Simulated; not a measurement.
# SrAs, r2SCAN: a self-consistent calculation at fixed positions

Program: an electronic-structure code (development build), plane waves with its own PAW datasets. The cell is a known structure type with other elements put in, at an estimated volume. It was generated, and needn't be a real material.

## Input

Lengths are in Å, energies in eV and positions fractional. Keys for the starting density, mixing and convergence are left out.

```yaml
crystal:
  lattice:
    - [0.0, 2.986046, 2.986046]
    - [2.986046, 0.0, 2.986046]
    - [2.986046, 2.986046, 0.0]
  atoms:
    - { symbol: Sr, position: [0.0, 0.0, 0.0] }
    - { symbol: As, position: [0.5, 0.5, 0.5] }
kpoints:
  mp_grid: { grid: [5, 5, 5], shift: [0.0, 0.0, 0.0] }
magnetization:
  spin_polarized: false
scf:
  occupations: { method: gaussian, width: 0.0329 }
  lower_state_search: "off"
hamiltonian:
  pseudopotentials: { kind: paw }
  xc: r2scan
basis:
  ecutwfc: 500
```

## Result

- Free energy: -8421.2776 eV per cell, -4210.6388 eV per atom (its zero depends on the PAW datasets)
- Energy extrapolated to zero smearing: -8421.2753 eV per cell
- Valence electrons: 25
- k-points at the start of the run: 10
- Spin: not polarised

Electrons near each atom are the smooth valence density's integral over a sphere (radii in Å: Sr 1.40, As 1.40). The spheres may overlap, only waves up to 11 Å⁻¹ are summed, and the values aren't ionic charges.

| Atom | Electrons |
|---|---|
| Sr 1 | 8.15 |
| As 2 | 14.13 |

Long-wave Fourier components of the smooth valence density, as the integral over the cell of the density times exp(-iG·r), in electrons:

| h k l | d, Å | Re | Im |
|---|---|---|---|
| 0 0 1 | 3.448 | -5.62 | 0.00 |
| 0 1 0 | 3.448 | -5.62 | 0.00 |
| 1 0 0 | 3.448 | -5.62 | 0.00 |
| 1 1 1 | 3.448 | -5.62 | 0.00 |
| 0 1 1 | 2.986 | 14.7 | 0.00 |
| 1 0 1 | 2.986 | 14.7 | 0.00 |
| 1 1 0 | 2.986 | 14.7 | 0.00 |
| 0 1 -1 | 2.111 | 10.1 | 0.00 |
| 1 0 -1 | 2.111 | 10.1 | 0.00 |
| 1 1 2 | 2.111 | 10.1 | 0.00 |
| 1 2 1 | 2.111 | 10.1 | 0.00 |
| 1 -1 0 | 2.111 | 10.1 | 0.00 |
| 2 1 1 | 2.111 | 10.1 | 0.00 |
| 1 1 -1 | 1.801 | -4.59 | 0.00 |

This state isn't known to be the ground state.
